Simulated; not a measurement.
# Cu2Ba2Te5La2As, PBEsol with spin-orbit coupling: a self-consistent calculation at fixed positions

Program: an electronic-structure code (development build), plane waves with its own PAW datasets. The cell is a crystal's, with a point defect. It was generated, and needn't be a real material.

## Input

Lengths are in Å, energies in eV and positions fractional. Keys for the starting density, mixing and convergence are left out.

```yaml
crystal:
  lattice:
    - [4.497475, 0.007684, -0.009265]
    - [2.235899, -7.338314, 0.022133]
    - [0.02376, 0.041085, -11.439768]
  atoms:
    - { symbol: Cu, position: [0.484833, 0.055543, 0.751026] }
    - { symbol: Cu, position: [0.531753, 0.935892, 0.240012] }
    - { symbol: Ba, position: [0.77066, 0.50636, 0.752285] }
    - { symbol: Ba, position: [0.257855, 0.501556, 0.252245] }
    - { symbol: Te, position: [0.354356, 0.283417, 0.937611] }
    - { symbol: Te, position: [0.627539, 0.731824, 0.440974] }
    - { symbol: Te, position: [0.620907, 0.72608, 0.05993] }
    - { symbol: Te, position: [0.351579, 0.283458, 0.554743] }
    - { symbol: La, position: [0.989852, 0.999917, 0.000213] }
    - { symbol: La, position: [0.993702, 0.004047, 0.502489] }
    - { symbol: As, position: [0.068508, 0.863317, 0.762045] }
    - { symbol: Te, position: [0.939246, 0.139287, 0.247321] }
kpoints:
  mp_grid: { grid: [4, 3, 2], shift: [0.0, 0.0, 0.0] }
magnetization:
  noncollinear: true
  spin_orbit: true
scf:
  occupations: { method: fermi_dirac }
hamiltonian:
  pseudopotentials: { kind: paw_fr }
  xc: pbesol
basis:
  ecutwfc: 420
```

## Result

- Free energy: -76593.5320 eV per cell, -6382.7943 eV per atom (its zero depends on the PAW datasets)
- Energy extrapolated to zero smearing: -76593.4613 eV per cell
- Valence electrons: 175
- k-points at the start of the run: 14
- Spin: spinor wavefunctions, with every site's spin moment under 0.01 μB

Electrons near each atom are the smooth valence density's integral over a sphere (radii in Å: Cu 1.40, Ba 1.40, Te 1.40, La 1.40, As 1.40). The spheres may overlap, only waves up to 11 Å⁻¹ are summed, and the values aren't ionic charges.

| Atom | Electrons |
|---|---|
| Cu 1 | 18.29 |
| Cu 2 | 18.44 |
| Ba 3 | 7.32 |
| Ba 4 | 7.33 |
| Te 5 | 14.21 |
| Te 6 | 14.23 |
| Te 7 | 14.26 |
| Te 8 | 14.20 |
| La 9 | 8.27 |
| La 10 | 8.24 |
| As 11 | 14.01 |
| Te 12 | 14.26 |

Long-wave Fourier components of the smooth valence density, as its integral over the cell times exp(-iG·r), in electrons:

| h k l | d, Å | Re | Im |
|---|---|---|---|
| 0 0 1 | 11.440 | 2.36 | -0.77 |
| 0 1 0 | 7.342 | 44.1 | 0.94 |
| 0 1 -1 | 6.199 | -10.2 | 1.66 |
| 0 1 1 | 6.159 | 13.3 | 1.05 |
| 0 0 2 | 5.720 | -19.6 | 0.58 |
| 0 1 -2 | 4.528 | -28.2 | 0.20 |
| 0 1 2 | 4.496 | -28.1 | -2.19 |
| 1 0 0 | 4.304 | -28.9 | -0.56 |
| 1 1 0 | 4.296 | -28.7 | -0.26 |
| 1 0 1 | 4.037 | 16.1 | 1.82 |
| 1 1 1 | 4.024 | -19.8 | -1.04 |
| 1 0 -1 | 4.021 | -16.9 | -1.59 |
| 1 1 -1 | 4.019 | 21.5 | 0.52 |
| 0 0 3 | 3.813 | -8.12 | -0.30 |

This state isn't known to be the ground state.
